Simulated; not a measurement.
# SbY, a composed functional: a self-consistent calculation at fixed positions

Program: an electronic-structure code (development build), plane waves with its own PAW datasets. The cell matches entry 1539216 of the Crystallography Open Database, at 1.005 times its volume per atom.

## Input

Lengths are in Å, energies in eV and positions fractional. Keys for the starting density, mixing and convergence are left out.

```yaml
crystal:
  lattice:
    - [0.0, 3.087469, 3.087469]
    - [3.087469, 0.0, 3.087469]
    - [3.087469, 3.087469, 0.0]
  atoms:
    - { symbol: Sb, position: [0.0, 0.0, 0.0] }
    - { symbol: "Y", position: [0.5, 0.5, 0.5] }
kpoints:
  mp_grid: { grid: [5, 5, 5], shift: [0.0, 0.0, 0.0] }
magnetization:
  spin_polarized: false
scf:
  occupations: { method: fermi_dirac, width: 0.0708 }
  lower_state_search: "off"
hamiltonian:
  pseudopotentials: { kind: paw }
  xc: { exchange: r2scan, correlation: pbe }
basis:
  ecutwfc: 500
```

## Result

- Free energy: -10360.9402 eV per cell, -5180.4701 eV per atom (its zero depends on the PAW datasets)
- Energy extrapolated to zero smearing: -10360.9378 eV per cell
- Valence electrons: 26
- k-points at the start of the run: 10
- Spin: not polarised

Electrons near each atom are the smooth valence density's integral over a sphere (radii in Å: Sb 1.40, Y 1.40). The spheres may overlap, only waves up to 11 Å⁻¹ are summed, and the values aren't ionic charges.

| Atom | Electrons |
|---|---|
| Sb 1 | 13.36 |
| Y 2 | 8.76 |

Long-wave Fourier components of the smooth valence density, as its integral over the cell times exp(-iG·r), in electrons:

| h k l | d, Å | Re | Im |
|---|---|---|---|
| 0 0 1 | 3.565 | 4.04 | 0.00 |
| 0 1 0 | 3.565 | 4.04 | 0.00 |
| 1 0 0 | 3.565 | 4.04 | 0.00 |
| 1 1 1 | 3.565 | 4.04 | 0.00 |
| 0 1 1 | 3.087 | 14.5 | 0.00 |
| 1 0 1 | 3.087 | 14.5 | 0.00 |
| 1 1 0 | 3.087 | 14.5 | 0.00 |
| 0 1 -1 | 2.183 | 9.78 | 0.00 |
| 1 0 -1 | 2.183 | 9.78 | 0.00 |
| 1 1 2 | 2.183 | 9.78 | 0.00 |
| 1 2 1 | 2.183 | 9.78 | 0.00 |
| 1 -1 0 | 2.183 | 9.78 | 0.00 |
| 2 1 1 | 2.183 | 9.78 | 0.00 |
| 1 1 -1 | 1.862 | 2.79 | 0.00 |

This state isn't known to be the ground state.
